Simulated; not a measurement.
# Nd2Ag4In2, PBE: a self-consistent calculation at fixed positions

Program: an electronic-structure code (development build), plane waves with its own PAW datasets. The cell matches entry 1509647 of the Crystallography Open Database, at 1.045 times its volume per atom.

## Input

Lengths are in Å, energies in eV and positions fractional. Keys for the starting density, mixing and convergence are left out.

```yaml
crystal:
  lattice:
    - [0.0, 3.57381105, 3.57381105]
    - [7.1476221, 0.0, 7.1476221]
    - [3.57381105, 3.57381105, 0.0]
  atoms:
    - { symbol: Nd, position: [0.5, 0.25, 0.5], spin: 3.0 }
    - { symbol: Nd, position: [0.5, 0.75, 0.5], spin: -3.0 }
    - { symbol: Ag, position: [0.25, 0.125, 0.25] }
    - { symbol: Ag, position: [0.25, 0.625, 0.25] }
    - { symbol: Ag, position: [0.75, 0.375, 0.75] }
    - { symbol: Ag, position: [0.75, 0.875, 0.75] }
    - { symbol: In, position: [0.0, 0.0, 0.0] }
    - { symbol: In, position: [0.0, 0.5, 0.0] }
kpoints:
  mp_grid: { grid: [4, 2, 4], shift: [0.0, 0.5, 0.0] }
magnetization:
  spin_polarized: true
scf:
  occupations: { method: fermi_dirac }
hamiltonian:
  pseudopotentials: { kind: paw }
  xc: pbe
basis:
  ecutwfc: 420
```

## Result

- Free energy: -56222.5765 eV per cell, -7027.8221 eV per atom (its zero depends on the PAW datasets)
- Energy extrapolated to zero smearing: -56222.4075 eV per cell
- Valence electrons: 130
- k-points at the start of the run: 16 (the crystal's symmetry wasn't imposed)
- Spin: collinear
- Total spin moment of the cell: about 0.0 μB

Electrons near each atom are the smooth valence density's integral over a sphere (radii in Å: Nd 1.40, Ag 1.40, In 1.40). The spheres may overlap, only waves up to 11 Å⁻¹ are summed, and the values aren't ionic charges. The spin moments are the program's own, from other spheres that don't overlap.

| Atom | Electrons | Spin moment, μB |
|---|---|---|
| Nd 1 | 11.56 | 3.31 |
| Nd 2 | 11.56 | -3.31 |
| Ag 3 | 18.08 | 0.01 |
| Ag 4 | 18.08 | -0.01 |
| Ag 5 | 18.08 | 0.01 |
| Ag 6 | 18.08 | -0.01 |
| In 7 | 11.43 | 0.00 |
| In 8 | 11.43 | 0.00 |

Long-wave Fourier components of the smooth valence density, as its integral over the cell times exp(-iG·r), in electrons:

| h k l | d, Å | Re | Im |
|---|---|---|---|
| 0 0 1 | 4.127 | 0.99 | 0.00 |
| 0 2 0 | 4.127 | 0.97 | 0.00 |
| 1 0 0 | 4.127 | 0.99 | 0.00 |
| 1 2 1 | 4.127 | 0.99 | 0.00 |
| 0 2 1 | 3.574 | -23.2 | 0.00 |
| 1 0 1 | 3.574 | -23.2 | 0.00 |
| 1 2 0 | 3.574 | -23.2 | 0.00 |
| 0 2 -1 | 2.527 | 66.6 | 0.00 |
| 1 0 -1 | 2.527 | 66.6 | 0.00 |
| 1 2 2 | 2.527 | 66.6 | 0.00 |
| 1 4 1 | 2.527 | 66.6 | 0.00 |
| 1 -2 0 | 2.527 | 66.6 | 0.00 |
| 2 2 1 | 2.527 | 66.6 | 0.00 |
| 0 2 2 | 2.155 | 2.76 | 0.00 |

This state isn't known to be the ground state. An open f shell has many self-consistent states, and a run often ends in a higher one.
